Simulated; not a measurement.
# Ni4Th2, a composed functional: a self-consistent calculation at fixed positions

Program: an electronic-structure code (development build), plane waves with its own PAW datasets. The cell is a known structure type with other elements put in, at an estimated volume. It was generated, and needn't be a real material.

## Input

Lengths are in Å, energies in eV and positions fractional. Keys for the starting density, mixing and convergence are left out.

```yaml
crystal:
  lattice:
    - [0.0, 3.741741, 3.741741]
    - [3.741741, 0.0, 3.741741]
    - [3.741741, 3.741741, 0.0]
  atoms:
    - { symbol: Ni, position: [0.625, 0.625, 0.625] }
    - { symbol: Ni, position: [0.125, 0.625, 0.625] }
    - { symbol: Ni, position: [0.625, 0.625, 0.125] }
    - { symbol: Ni, position: [0.625, 0.125, 0.625] }
    - { symbol: Th, position: [0.0, 0.0, 0.0] }
    - { symbol: Th, position: [0.25, 0.25, 0.25] }
kpoints:
  mp_grid: { grid: [3, 3, 3], shift: [0, 0, 0] }
magnetization:
  spin_polarized: false
scf:
  occupations: { method: gaussian, width: 0.0543 }
hamiltonian:
  pseudopotentials: { kind: paw }
  xc: { exchange: pbesol, correlation: pbesol, exx: { coeff: 0.385 } }
basis:
  ecutwfc: 420
```

## Result

The hybrid ran on the mesh above. Its free energy and density were then corrected to a 4×4×4 mesh, by adding the change that a PBEsol run showed between the two meshes.

- Free energy: -49528.7941 eV per cell, -8254.7990 eV per atom (its zero depends on the PAW datasets)
- Valence electrons: 96
- k-points at the start of the run: 4
- Spin: not polarised

Electrons near each atom are the smooth valence density's integral over a sphere (radii in Å: Ni 1.38, Th 1.40). The spheres may overlap, only waves up to 11 Å⁻¹ are summed, and the values aren't ionic charges.

| Atom | Electrons |
|---|---|
| Ni 1 | 17.71 |
| Ni 2 | 17.71 |
| Ni 3 | 17.71 |
| Ni 4 | 17.71 |
| Th 5 | 8.70 |
| Th 6 | 8.70 |

Long-wave Fourier components of the smooth valence density, as the integral over the cell of the density times exp(-iG·r), in electrons:

| h k l | d, Å | Re | Im |
|---|---|---|---|
| 0 1 0 | 4.321 | -15.6 | 15.6 |
| 1 0 0 | 4.321 | -15.6 | 15.6 |
| 0 0 1 | 4.321 | -15.6 | 15.6 |
| 1 1 1 | 4.321 | -15.6 | -15.6 |
| 1 -1 0 | 2.646 | 5.48 | 0.00 |
| 0 1 -1 | 2.646 | 5.48 | 0.00 |
| 1 0 -1 | 2.646 | 5.48 | 0.00 |
| 1 2 1 | 2.646 | 5.48 | 0.00 |
| 2 1 1 | 2.646 | 5.48 | 0.00 |
| 1 1 2 | 2.646 | 5.48 | 0.00 |
| 1 2 0 | 2.256 | 18.0 | 18.0 |
| 1 -1 1 | 2.256 | 18.0 | -18.0 |
| 1 -1 -1 | 2.256 | 18.0 | 18.0 |
| 2 1 0 | 2.256 | 18.0 | 18.0 |

This state isn't known to be the ground state. Spin polarisation was switched off, and a magnetic state may lie much lower.
